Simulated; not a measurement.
# BCs3Er, PBE: a self-consistent calculation at fixed positions

Program: an electronic-structure code (development build), plane waves with its own PAW datasets. The cell is a known structure type with other elements put in, then strained and with its atoms displaced. It was generated, and needn't be a real material.

## Input

Lengths are in Å, energies in eV and positions fractional. Keys for the starting density, mixing and convergence are left out.

```yaml
crystal:
  lattice:
    - [5.576852, 0.050314, 0.019205]
    - [0.050314, 5.526505, 0.034241]
    - [0.019205, 0.034241, 5.625528]
  atoms:
    - { symbol: B, position: [0.472167, 0.516492, 0.519253] }
    - { symbol: Cs, position: [0.984054, 0.487302, 0.465095] }
    - { symbol: Cs, position: [0.503373, 0.993884, 0.515526] }
    - { symbol: Cs, position: [0.496095, 0.488447, 0.991595] }
    - { symbol: Er, position: [0.986096, 0.986482, 0.003269] }
kpoints:
  mp_grid: { grid: [3, 3, 3], shift: [0.0, 0.0, 0.0] }
magnetization:
  spin_polarized: false
scf:
  occupations: { method: fermi_dirac }
  lower_state_search: "off"
hamiltonian:
  pseudopotentials: { kind: paw }
  xc: pbe
basis:
  ecutwfc: 420
```

## Result

- Free energy: -29246.9288 eV per cell, -5849.3858 eV per atom (its zero depends on the PAW datasets)
- Energy extrapolated to zero smearing: -29246.5775 eV per cell
- Valence electrons: 52
- k-points at the start of the run: 14
- Spin: not polarised

Electrons near each atom are the smooth valence density's integral over a sphere (radii in Å: B 1.15, Cs 1.40, Er 1.40). The spheres may overlap, only waves up to 11 Å⁻¹ are summed, and the values aren't ionic charges.

| Atom | Electrons |
|---|---|
| B 1 | 2.45 |
| Cs 2 | 6.75 |
| Cs 3 | 6.76 |
| Cs 4 | 6.76 |
| Er 5 | 20.01 |

Long-wave Fourier components of the smooth valence density, as its integral over the cell times exp(-iG·r), in electrons:

| h k l | d, Å | Re | Im |
|---|---|---|---|
| 0 0 1 | 5.625 | 10.3 | -0.52 |
| 1 0 0 | 5.576 | 10.0 | 1.81 |
| 0 1 0 | 5.526 | 10.0 | 1.15 |
| 1 0 1 | 3.973 | 14.5 | -1.09 |
| 0 1 1 | 3.966 | 14.1 | 1.70 |
| 1 1 0 | 3.961 | 14.2 | 2.60 |
| 1 0 -1 | 3.947 | 14.2 | 3.41 |
| 0 1 -1 | 3.918 | 14.2 | 0.47 |
| 1 -1 0 | 3.890 | 14.2 | 0.54 |
| 1 1 1 | 3.259 | 23.6 | 3.96 |
| 1 1 -1 | 3.218 | 23.5 | 3.03 |
| 1 -1 -1 | 3.205 | 23.7 | -1.10 |
| 1 -1 1 | 3.194 | 23.5 | -0.23 |
| 0 0 2 | 2.813 | 22.6 | -0.04 |

This state isn't known to be the ground state.
